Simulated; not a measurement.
# Lu2Zn2, BLYP: a self-consistent calculation at fixed positions

Program: an electronic-structure code (development build), plane waves with its own PAW datasets. The cell is a slab in vacuum. It was generated, and needn't be a real material.

## Input

Lengths are in Å, energies in eV and positions fractional. Keys for the starting density, mixing and convergence are left out.

```yaml
crystal:
  lattice:
    - [4.854331, 0.0, 0.0]
    - [-0.003178, -3.445839, 0.0]
    - [0.0, 0.0, 19.8004987]
  atoms:
    - { symbol: Lu, position: [0.711553, 0.944488, 0.42928212] }
    - { symbol: Lu, position: [0.223869, 0.99966, 0.57071788] }
    - { symbol: Zn, position: [0.289124, 0.535862, 0.42999231] }
    - { symbol: Zn, position: [0.749697, 0.55474, 0.55424411] }
kpoints:
  mp_grid: { grid: [4, 5, 1], shift: [0.0, 0.5, 0.0] }
magnetization:
  spin_polarized: false
scf:
  occupations: { method: fermi_dirac }
  lower_state_search: "off"
hamiltonian:
  pseudopotentials: { kind: paw }
  xc: blyp
efield:
  axis: 3
  dipole_correction: true
  amplitude: -0.04
basis:
  ecutwfc: 420
```

## Result

- Free energy: -36167.7467 eV per cell, -9041.9367 eV per atom (its zero depends on the PAW datasets)
- Energy extrapolated to zero smearing: -36167.6675 eV per cell
- Valence electrons: 74
- k-points at the start of the run: 11
- Spin: not polarised

Electrons near each atom are the smooth valence density's integral over a sphere (radii in Å: Lu 1.40, Zn 1.40). The spheres may overlap, only waves up to 11 Å⁻¹ are summed, and the values aren't ionic charges.

| Atom | Electrons |
|---|---|
| Lu 1 | 22.89 |
| Lu 2 | 22.78 |
| Zn 3 | 11.29 |
| Zn 4 | 11.28 |

Long-wave Fourier components of the smooth valence density, as its integral over the cell times exp(-iG·r), in electrons:

| h k l | d, Å | Re | Im |
|---|---|---|---|
| 0 0 1 | 19.800 | -66.6 | -1.09 |
| 0 0 2 | 9.900 | 46.5 | 1.62 |
| 0 0 3 | 6.600 | -19.3 | -1.27 |
| 0 0 4 | 4.950 | -8.33 | 0.04 |
| 1 0 0 | 4.854 | -4.19 | 0.00 |
| 1 0 1 | 4.715 | 13.5 | 4.32 |
| 1 0 -1 | 4.715 | -5.96 | -5.10 |
| 1 0 2 | 4.359 | -19.5 | -6.89 |
| 1 0 -2 | 4.359 | 14.4 | 9.70 |
| 0 0 5 | 3.960 | 30.7 | 1.75 |
| 1 0 3 | 3.910 | 20.8 | 7.34 |
| 1 0 -3 | 3.910 | -19.0 | -12.6 |
| 1 0 4 | 3.466 | -17.3 | -5.94 |
| 1 0 -4 | 3.466 | 18.8 | 13.1 |

This state isn't known to be the ground state.
